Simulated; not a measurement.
# Te6Rb2Hf2Ag2Au, r2SCAN: a self-consistent calculation at fixed positions

Program: an electronic-structure code (development build), plane waves with its own PAW datasets. The cell is a crystal's, with a point defect. It was generated, and needn't be a real material.

## Input

Lengths are in Å, energies in eV and positions fractional. Keys for the starting density, mixing and convergence are left out.

```yaml
crystal:
  lattice:
    - [8.82969, -0.000577, 0.001448]
    - [-0.00027, 4.137729, -0.002429]
    - [-3.904747, -0.005572, 9.915836]
  atoms:
    - { symbol: Te, position: [0.111311, 0.78107, 0.864358] }
    - { symbol: Te, position: [0.909756, 0.253417, 0.146482] }
    - { symbol: Rb, position: [0.725065, 0.253734, 0.721434] }
    - { symbol: Rb, position: [0.2466, 0.706059, 0.283645] }
    - { symbol: Te, position: [0.465911, 0.252132, 0.127079] }
    - { symbol: Te, position: [0.553191, 0.74348, 0.875462] }
    - { symbol: Hf, position: [0.719643, 0.789139, 0.187801] }
    - { symbol: Hf, position: [0.307107, 0.235755, 0.841752] }
    - { symbol: Te, position: [0.741426, 0.780041, 0.453617] }
    - { symbol: Te, position: [0.263866, 0.244557, 0.559245] }
    - { symbol: Ag, position: [0.060304, 0.735356, 0.602468] }
    - { symbol: Ag, position: [0.936978, 0.268938, 0.409221] }
    - { symbol: Au, position: [0.811146, 0.925656, 0.963876] }
kpoints:
  mp_grid: { grid: [3, 4, 2], shift: [0.5, 0.0, 0.5] }
magnetization:
  spin_polarized: false
scf:
  occupations: { method: fermi_dirac, width: 0.0741 }
hamiltonian:
  pseudopotentials: { kind: paw }
  xc: r2scan
basis:
  ecutwfc: 500
```

## Result

- Free energy: -108367.6735 eV per cell, -8335.9749 eV per atom (its zero depends on the PAW datasets)
- Energy extrapolated to zero smearing: -108367.6311 eV per cell
- Valence electrons: 223
- k-points at the start of the run: 12
- Spin: not polarised

Electrons near each atom are the smooth valence density's integral over a sphere (radii in Å: Te 1.40, Rb 1.40, Hf 1.40, Ag 1.40, Au 1.40). The spheres may overlap, only waves up to 11 Å⁻¹ are summed, and the values aren't ionic charges.

| Atom | Electrons |
|---|---|
| Te 1 | 14.32 |
| Te 2 | 14.64 |
| Rb 3 | 7.56 |
| Rb 4 | 7.49 |
| Te 5 | 14.29 |
| Te 6 | 14.60 |
| Hf 7 | 23.98 |
| Hf 8 | 23.95 |
| Te 9 | 14.27 |
| Te 10 | 14.24 |
| Ag 11 | 18.19 |
| Ag 12 | 18.20 |
| Au 13 | 18.51 |

Long-wave Fourier components of the smooth valence density, as its integral over the cell times exp(-iG·r), in electrons:

| h k l | d, Å | Re | Im |
|---|---|---|---|
| 0 0 1 | 9.916 | 19.3 | 3.42 |
| 1 0 0 | 8.216 | 18.7 | 17.8 |
| 1 0 -1 | 7.908 | -76.8 | 14.5 |
| 1 0 1 | 5.425 | 16.4 | 8.26 |
| 1 0 -2 | 5.163 | 4.27 | 9.55 |
| 0 0 2 | 4.958 | 3.86 | 9.72 |
| 2 0 -1 | 4.409 | -18.9 | 11.7 |
| 0 1 0 | 4.138 | 19.0 | 5.33 |
| 2 0 0 | 4.108 | -30.7 | 11.7 |
| 2 0 -2 | 3.954 | 13.9 | 20.5 |
| 0 1 -1 | 3.820 | 15.7 | 1.12 |
| 0 1 1 | 3.817 | 16.9 | 5.95 |
| 1 -1 0 | 3.696 | 38.6 | 9.21 |
| 1 1 0 | 3.695 | -34.3 | 21.9 |

This state isn't known to be the ground state.
